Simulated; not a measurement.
# Ta2O2, a composed functional: a self-consistent calculation at fixed positions

Program: an electronic-structure code (development build), plane waves with its own PAW datasets. The cell is a known structure type with other elements put in, then strained and with its atoms displaced. It was generated, and needn't be a real material.

## Input

Lengths are in Å, energies in eV and positions fractional. Keys for the starting density, mixing and convergence are left out.

```yaml
crystal:
  lattice:
    - [3.183032, 0.003755, 0.024739]
    - [-1.588264, 2.770445, -0.039125]
    - [0.040162, -0.050155, 5.161684]
  atoms:
    - { symbol: Ta, position: [0.663786, 0.323956, 0.004144] }
    - { symbol: Ta, position: [0.321491, 0.66455, 0.49519] }
    - { symbol: O, position: [0.708242, 0.370715, 0.378615] }
    - { symbol: O, position: [0.339764, 0.666972, 0.886297] }
kpoints:
  mp_grid: { grid: [6, 6, 4], shift: [0.5, 0.0, 0.5] }
magnetization:
  spin_polarized: false
scf:
  occupations: { method: fermi_dirac }
  lower_state_search: "off"
hamiltonian:
  pseudopotentials: { kind: paw }
  xc:
    exchange: { pbe: { weight: 1.0, kappa: 0.484, mu: 0.2588 } }
    correlation: lda
basis:
  ecutwfc: 420
```

## Result

- Free energy: -21251.5457 eV per cell, -5312.8864 eV per atom (its zero depends on the PAW datasets)
- Energy extrapolated to zero smearing: -21251.4934 eV per cell
- Valence electrons: 38
- k-points at the start of the run: 72
- Spin: not polarised

Electrons near each atom are the smooth valence density's integral over a sphere (radii in Å: Ta 1.40, O 0.95). The spheres may overlap, only waves up to 11 Å⁻¹ are summed, and the values aren't ionic charges.

| Atom | Electrons |
|---|---|
| Ta 1 | 12.18 |
| Ta 2 | 12.20 |
| O 3 | 6.15 |
| O 4 | 6.09 |

Long-wave Fourier components of the smooth valence density, as its integral over the cell times exp(-iG·r), in electrons:

| h k l | d, Å | Re | Im |
|---|---|---|---|
| 0 0 1 | 5.160 | 0.17 | -0.77 |
| 0 1 0 | 2.772 | -10.7 | 0.34 |
| 1 0 0 | 2.763 | -8.94 | 0.18 |
| 1 -1 0 | 2.757 | -10.5 | 0.09 |
| 0 0 2 | 2.580 | 11.6 | 7.82 |
| 0 1 -1 | 2.462 | 4.87 | -5.08 |
| 1 -1 1 | 2.456 | -4.27 | -3.20 |
| 1 0 1 | 2.440 | 3.40 | 3.22 |
| 1 0 -1 | 2.432 | -5.87 | 4.24 |
| 0 1 1 | 2.422 | -3.25 | -3.47 |
| 1 -1 -1 | 2.409 | 4.56 | -3.73 |
| 0 1 -2 | 1.907 | -2.58 | 3.73 |
| 1 -1 2 | 1.906 | -4.06 | -2.77 |
| 1 0 2 | 1.889 | -3.30 | -2.68 |

This state isn't known to be the ground state.
